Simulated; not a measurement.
# Tb2Ag2Si2, PBE: a self-consistent calculation at fixed positions

Program: an electronic-structure code (development build), plane waves with its own PAW datasets. The cell is a known structure type with other elements put in, at an estimated volume. It was generated, and needn't be a real material.

## Input

Lengths are in Å, energies in eV and positions fractional. Keys for the starting density, mixing and convergence are left out.

```yaml
crystal:
  lattice:
    - [4.270573, 0.0, 0.0]
    - [-2.135287, 3.698428, 0.0]
    - [0.0, 0.0, 7.934543]
  atoms:
    - { symbol: Tb, position: [0.0, 0.0, 0.0] }
    - { symbol: Tb, position: [0.0, 0.0, 0.5] }
    - { symbol: Ag, position: [0.3333, 0.6667, 0.25] }
    - { symbol: Ag, position: [0.6666, 0.3333, 0.75] }
    - { symbol: Si, position: [0.3333, 0.6667, 0.75] }
    - { symbol: Si, position: [0.6666, 0.3333, 0.25] }
kpoints:
  mp_grid: { grid: [5, 5, 3], shift: [0.0, 0.0, 0.0] }
magnetization:
  spin_polarized: false
scf:
  occupations: { method: fermi_dirac }
  lower_state_search: "off"
hamiltonian:
  pseudopotentials: { kind: paw }
  xc: pbe
basis:
  ecutwfc: 420
```

## Result

- Free energy: -36332.9763 eV per cell, -6055.4961 eV per atom (its zero depends on the PAW datasets)
- Energy extrapolated to zero smearing: -36332.1359 eV per cell
- Valence electrons: 84
- k-points at the start of the run: 18
- Spin: not polarised

Electrons near each atom are the smooth valence density's integral over a sphere (radii in Å: Tb 1.40, Ag 1.40, Si 1.40). The spheres may overlap, only waves up to 11 Å⁻¹ are summed, and the values aren't ionic charges.

| Atom | Electrons |
|---|---|
| Tb 1 | 16.82 |
| Tb 2 | 16.82 |
| Ag 3 | 18.36 |
| Ag 4 | 18.36 |
| Si 5 | 3.47 |
| Si 6 | 3.47 |

Long-wave Fourier components of the smooth valence density, as its integral over the cell times exp(-iG·r), in electrons:

| h k l | d, Å | Re | Im |
|---|---|---|---|
| 0 0 2 | 3.967 | -5.80 | 0.00 |
| 0 1 0 | 3.698 | 10.6 | 0.00 |
| 1 0 0 | 3.698 | 10.6 | -0.01 |
| 1 -1 0 | 3.698 | 10.6 | -0.01 |
| 0 1 1 | 3.352 | 21.0 | 0.00 |
| 0 1 -1 | 3.352 | -21.0 | 0.00 |
| 1 0 1 | 3.352 | -21.0 | -0.01 |
| 1 0 -1 | 3.352 | 21.0 | 0.01 |
| 1 -1 1 | 3.352 | 21.0 | 0.01 |
| 1 -1 -1 | 3.352 | -21.0 | -0.01 |
| 0 1 2 | 2.705 | 33.7 | 0.00 |
| 0 1 -2 | 2.705 | 33.7 | 0.00 |
| 1 0 2 | 2.705 | 33.7 | 0.00 |
| 1 0 -2 | 2.705 | 33.7 | 0.00 |

This state isn't known to be the ground state.
